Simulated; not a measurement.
# Tl4S4, LDA: a self-consistent calculation at fixed positions

Program: an electronic-structure code (development build), plane waves with its own PAW datasets. The cell is strained, with displaced atoms. It was generated, and needn't be a real material.

## Input

Lengths are in Å, energies in eV and positions fractional. Keys for the starting density, mixing and convergence are left out.

```yaml
crystal:
  lattice:
    - [-4.156039, 4.125789, 3.332486]
    - [4.094023, -4.086868, 3.216914]
    - [3.907662, 3.838491, -3.287922]
  atoms:
    - { symbol: Tl, position: [0.761723, 0.257491, 0.496744] }
    - { symbol: Tl, position: [0.249008, 0.752782, 0.501047] }
    - { symbol: Tl, position: [0.259358, 0.242769, 0.031106] }
    - { symbol: Tl, position: [0.7648, 0.768148, 0.012525] }
    - { symbol: S, position: [0.671612, 0.167933, 0.872459] }
    - { symbol: S, position: [0.162309, 0.287805, 0.500802] }
    - { symbol: S, position: [0.30738, 0.791448, 0.137342] }
    - { symbol: S, position: [0.811814, 0.662635, 0.506947] }
kpoints:
  mp_grid: { grid: [4, 4, 4], shift: [0.5, 0.5, 0.0] }
magnetization:
  spin_polarized: false
scf:
  occupations: { method: gaussian, width: 0.1842 }
  lower_state_search: "off"
hamiltonian:
  pseudopotentials: { kind: paw }
  xc: lda
basis:
  ecutwfc: 420
```

## Result

- Free energy: -48065.4944 eV per cell, -6008.1868 eV per atom (its zero depends on the PAW datasets)
- Energy extrapolated to zero smearing: -48065.4939 eV per cell
- Valence electrons: 76
- k-points at the start of the run: 32
- Spin: not polarised

Electrons near each atom are the smooth valence density's integral over a sphere (radii in Å: Tl 1.40, S 1.32). The spheres may overlap, only waves up to 11 Å⁻¹ are summed, and the values aren't ionic charges.

| Atom | Electrons |
|---|---|
| Tl 1 | 11.30 |
| Tl 2 | 11.31 |
| Tl 3 | 11.16 |
| Tl 4 | 11.17 |
| S 5 | 5.13 |
| S 6 | 5.11 |
| S 7 | 5.15 |
| S 8 | 5.15 |

Long-wave Fourier components of the smooth valence density, as its integral over the cell times exp(-iG·r), in electrons:

| h k l | d, Å | Re | Im |
|---|---|---|---|
| 1 -1 0 | 5.819 | -3.37 | -0.71 |
| 0 0 1 | 5.469 | -3.21 | -2.92 |
| 1 0 -1 | 5.109 | 0.08 | 0.09 |
| 1 0 0 | 5.082 | 1.50 | 0.04 |
| 0 1 -1 | 5.029 | 3.04 | 0.30 |
| 0 1 0 | 5.021 | 1.28 | -0.17 |
| 1 -1 -1 | 3.994 | 24.8 | 1.91 |
| 1 -1 1 | 3.976 | 25.1 | -2.11 |
| 1 1 -1 | 3.274 | -18.0 | 3.58 |
| 2 -1 -1 | 3.225 | -6.47 | -0.27 |
| 2 -1 0 | 3.214 | 6.72 | 0.16 |
| 1 -2 0 | 3.167 | -5.34 | 1.61 |
| 1 -2 1 | 3.165 | 10.7 | -2.38 |
| 1 0 -2 | 3.090 | 10.3 | 1.29 |

This state isn't known to be the ground state.
